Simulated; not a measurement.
# CuO2Ca2Cl2, r2SCAN +U with spin-orbit coupling: a self-consistent calculation at fixed positions

Program: an electronic-structure code (development build), plane waves with its own PAW datasets. The cell is strained, with displaced atoms. It was generated, and needn't be a real material.

## Input

Lengths are in Å, energies in eV and positions fractional. Keys for the starting density, mixing and convergence are left out.

```yaml
crystal:
  lattice:
    - [-0.003131, 3.984189, 0.015584]
    - [4.006245, -0.003131, -0.017321]
    - [2.035102, 1.960346, -7.773439]
  atoms:
    - { symbol: Cu, position: [0.00748, 0.014049, 0.008724], spin: 1, spin_axis: [-0.00079, 0.99999, 0.00391] }
    - { symbol: O, position: [0.488787, 0.998183, 0.997637] }
    - { symbol: O, position: [0.006424, 0.50665, 0.992573] }
    - { symbol: Ca, position: [0.38368, 0.402726, 0.207854] }
    - { symbol: Ca, position: [0.594393, 0.602643, 0.790326] }
    - { symbol: Cl, position: [0.181726, 0.173229, 0.644392] }
    - { symbol: Cl, position: [0.828345, 0.830266, 0.359049] }
kpoints:
  mp_grid: { grid: [5, 5, 3], shift: [0.5, 0.0, 0.0] }
magnetization:
  noncollinear: true
  spin_orbit: true
scf:
  occupations: { method: fermi_dirac }
hamiltonian:
  pseudopotentials: { kind: paw_fr }
  xc: r2scan
  hubbard:
    projectors: all-electron-ortho-atomic
    sites: [{ species: Cu, l: d, u: 2.01, j: 0.93 }]
basis:
  ecutwfc: 500
```

## Result

- Free energy: -13585.5532 eV per cell, -1940.7933 eV per atom (its zero depends on the PAW datasets)
- Energy extrapolated to zero smearing: -13585.5410 eV per cell
- Valence electrons: 65
- k-points at the start of the run: 75
- Spin: spinor wavefunctions
- Total spin moment of the cell: about (0.0, 0.7, 0.0) μB

Electrons near each atom are the smooth valence density's integral over a sphere (radii in Å: Cu 1.40, O 0.95, Ca 1.40, Cl 1.28). The spheres may overlap, only waves up to 11 Å⁻¹ are summed, and the values aren't ionic charges. The spin moments are the program's own, under a smooth weight round each atom that overlaps its neighbours', so an atom can show some of a neighbour's spin and they needn't add up to the total.

| Atom | Electrons | Spin moment (x, y, z), μB |
|---|---|---|
| Cu 1 | 18.89 | 0.00, 0.54, 0.00 |
| O 2 | 5.68 | 0.00, 0.14, 0.00 |
| O 3 | 5.68 | 0.00, 0.14, 0.00 |
| Ca 4 | 8.33 | 0.00, 0.00, 0.00 |
| Ca 5 | 8.34 | 0.00, 0.00, 0.00 |
| Cl 6 | 6.24 | 0.00, 0.00, 0.00 |
| Cl 7 | 6.24 | 0.00, 0.00, 0.00 |

Eigenvalues of the Hubbard occupation matrices (spin and orbital together):

- Cu 1 3d: 0.49 0.95 0.97 0.98 0.99 1.00 1.00 1.00 1.00 1.00

Long-wave Fourier components of the smooth valence density, as the integral over the cell of the density times exp(-iG·r), in electrons:

| h k l | d, Å | Re | Im |
|---|---|---|---|
| 0 0 1 | 7.772 | 26.3 | -0.49 |
| 0 1 1 | 3.888 | 9.05 | -2.12 |
| 0 0 2 | 3.886 | 12.5 | -1.20 |
| 0 1 0 | 3.871 | 9.47 | -0.99 |
| 1 0 0 | 3.867 | 9.53 | -2.20 |
| 1 0 1 | 3.852 | 9.16 | -2.99 |
| 0 1 2 | 3.183 | 11.9 | -2.78 |
| 1 0 -1 | 3.170 | 11.8 | -0.09 |
| 0 1 -1 | 3.156 | 11.4 | -0.16 |
| 1 0 2 | 3.147 | 11.6 | -1.79 |
| 1 -1 0 | 2.827 | 22.3 | 1.10 |
| 1 1 1 | 2.823 | 22.1 | -2.67 |
| 1 -1 -1 | 2.667 | 3.77 | 1.55 |
| 1 1 2 | 2.654 | 3.49 | -3.44 |

This state isn't known to be the ground state.
